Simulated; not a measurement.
# GaHSiCa, PBE: a self-consistent calculation at fixed positions

Program: an electronic-structure code (development build), plane waves with its own PAW datasets. The cell is a known structure type with other elements put in, then strained and with its atoms displaced. It was generated, and needn't be a real material.

## Input

Lengths are in Å, energies in eV and positions fractional. Keys for the starting density, mixing and convergence are left out.

```yaml
crystal:
  lattice:
    - [2.024955, 3.574294, -0.002854]
    - [-2.08073, 3.606496, 0.020371]
    - [-0.026853, 0.011694, 4.686087]
  atoms:
    - { symbol: Ga, position: [0.689755, 0.670447, 0.550701] }
    - { symbol: H, position: [0.65359, 0.673193, 0.960766] }
    - { symbol: Si, position: [0.290265, 0.365669, 0.438524] }
    - { symbol: Ca, position: [0.009126, 0.986197, 0.017083] }
kpoints:
  mp_grid: { grid: [5, 5, 4], shift: [0.0, 0.5, 0.5] }
magnetization:
  spin_polarized: false
scf:
  occupations: { method: fermi_dirac }
  lower_state_search: "off"
hamiltonian:
  pseudopotentials: { kind: paw }
  xc: pbe
basis:
  ecutwfc: 420
```

## Result

- Free energy: -6252.6617 eV per cell, -1563.1654 eV per atom (its zero depends on the PAW datasets)
- Energy extrapolated to zero smearing: -6252.6596 eV per cell
- Valence electrons: 28
- k-points at the start of the run: 50
- Spin: not polarised

Electrons near each atom are the smooth valence density's integral over a sphere (radii in Å: Ga 1.40, H 0.66, Si 1.40, Ca 1.40). The spheres may overlap, only waves up to 11 Å⁻¹ are summed, and the values aren't ionic charges.

| Atom | Electrons |
|---|---|
| Ga 1 | 12.25 |
| H 2 | 0.64 |
| Si 3 | 3.47 |
| Ca 4 | 8.44 |

Long-wave Fourier components of the smooth valence density, as its integral over the cell times exp(-iG·r), in electrons:

| h k l | d, Å | Re | Im |
|---|---|---|---|
| 0 0 1 | 4.686 | -4.34 | 1.89 |
| 1 1 0 | 3.590 | -1.30 | -6.72 |
| 0 1 0 | 3.588 | 0.06 | 8.70 |
| 1 0 0 | 3.540 | 1.78 | 7.79 |
| 0 1 1 | 2.866 | 6.83 | -7.39 |
| 1 1 1 | 2.856 | 13.5 | 3.09 |
| 1 1 -1 | 2.843 | 8.22 | 7.51 |
| 1 0 -1 | 2.835 | 11.3 | -5.11 |
| 0 1 -1 | 2.832 | 12.3 | -3.94 |
| 1 0 1 | 2.815 | 5.05 | -8.29 |
| 0 0 2 | 2.343 | 11.4 | -5.09 |
| 1 2 0 | 2.082 | 11.3 | -0.95 |
| 2 1 0 | 2.054 | 10.9 | -2.20 |
| 1 -1 0 | 2.053 | 11.1 | -1.30 |

This state isn't known to be the ground state.
